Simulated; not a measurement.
# Cs2Cl6Au2, r2SCAN: a self-consistent calculation at fixed positions

Program: an electronic-structure code (development build), plane waves with its own PAW datasets. The cell is strained, with displaced atoms. It was generated, and needn't be a real material.

## Input

Lengths are in Å, energies in eV and positions fractional. Keys for the starting density, mixing and convergence are left out.

```yaml
crystal:
  lattice:
    - [-3.625715, 3.585078, 5.016564]
    - [3.614274, -3.52899, 4.96814]
    - [3.625961, 3.529235, -4.976345]
  atoms:
    - { symbol: Cs, position: [0.747381, 0.249727, 0.49864] }
    - { symbol: Cs, position: [0.249507, 0.748352, 0.499685] }
    - { symbol: Cl, position: [0.2597, 0.261502, 0.522492] }
    - { symbol: Cl, position: [0.264051, 0.738682, 0.997261] }
    - { symbol: Cl, position: [0.735242, 0.731875, 0.472432] }
    - { symbol: Cl, position: [0.739681, 0.262025, 0.997319] }
    - { symbol: Au, position: [0.503512, 0.50578, 0.009519] }
    - { symbol: Cl, position: [0.197016, 0.205363, 0.99761] }
    - { symbol: Cl, position: [0.801153, 0.796161, 0.002609] }
    - { symbol: Au, position: [0.997314, 0.001731, 0.991505] }
kpoints:
  mp_grid: { grid: [3, 3, 4], shift: [0.5, 0.0, 0.0] }
magnetization:
  spin_polarized: false
scf:
  occupations: { method: fermi_dirac }
  lower_state_search: "off"
hamiltonian:
  pseudopotentials: { kind: paw }
  xc: r2scan
basis:
  ecutwfc: 500
```

## Result

- Free energy: -44210.2657 eV per cell, -4421.0266 eV per atom (its zero depends on the PAW datasets)
- Energy extrapolated to zero smearing: -44210.2515 eV per cell
- Valence electrons: 98
- k-points at the start of the run: 19
- Spin: not polarised

Electrons near each atom are the smooth valence density's integral over a sphere (radii in Å: Cs 1.40, Cl 1.28, Au 1.40). The spheres may overlap, only waves up to 11 Å⁻¹ are summed, and the values aren't ionic charges.

| Atom | Electrons |
|---|---|
| Cs 1 | 6.69 |
| Cs 2 | 6.69 |
| Cl 3 | 6.23 |
| Cl 4 | 6.26 |
| Cl 5 | 6.28 |
| Cl 6 | 6.25 |
| Au 7 | 17.85 |
| Cl 8 | 6.73 |
| Cl 9 | 6.57 |
| Au 10 | 18.58 |

Long-wave Fourier components of the smooth valence density, as the integral over the cell of the density times exp(-iG·r), in electrons:

| h k l | d, Å | Re | Im |
|---|---|---|---|
| 1 0 -1 | 5.868 | 1.80 | -1.14 |
| 0 1 0 | 5.855 | 1.30 | 0.37 |
| 1 0 0 | 5.825 | 1.88 | 0.64 |
| 0 1 -1 | 5.763 | 1.57 | -1.41 |
| 0 0 1 | 5.075 | 30.9 | -0.15 |
| 1 -1 0 | 5.074 | 30.9 | 0.78 |
| 1 1 -1 | 4.992 | 32.4 | -0.96 |
| 1 -1 -1 | 3.620 | 26.4 | 1.14 |
| 2 0 -1 | 3.576 | 27.7 | 0.46 |
| 1 1 0 | 3.570 | 27.5 | -1.01 |
| 1 -1 1 | 3.557 | 26.0 | 0.47 |
| 1 1 -2 | 3.547 | 27.1 | -0.94 |
| 0 2 -1 | 3.542 | 27.0 | -0.64 |
| 2 -1 -1 | 3.076 | 3.37 | -0.76 |

This state isn't known to be the ground state.
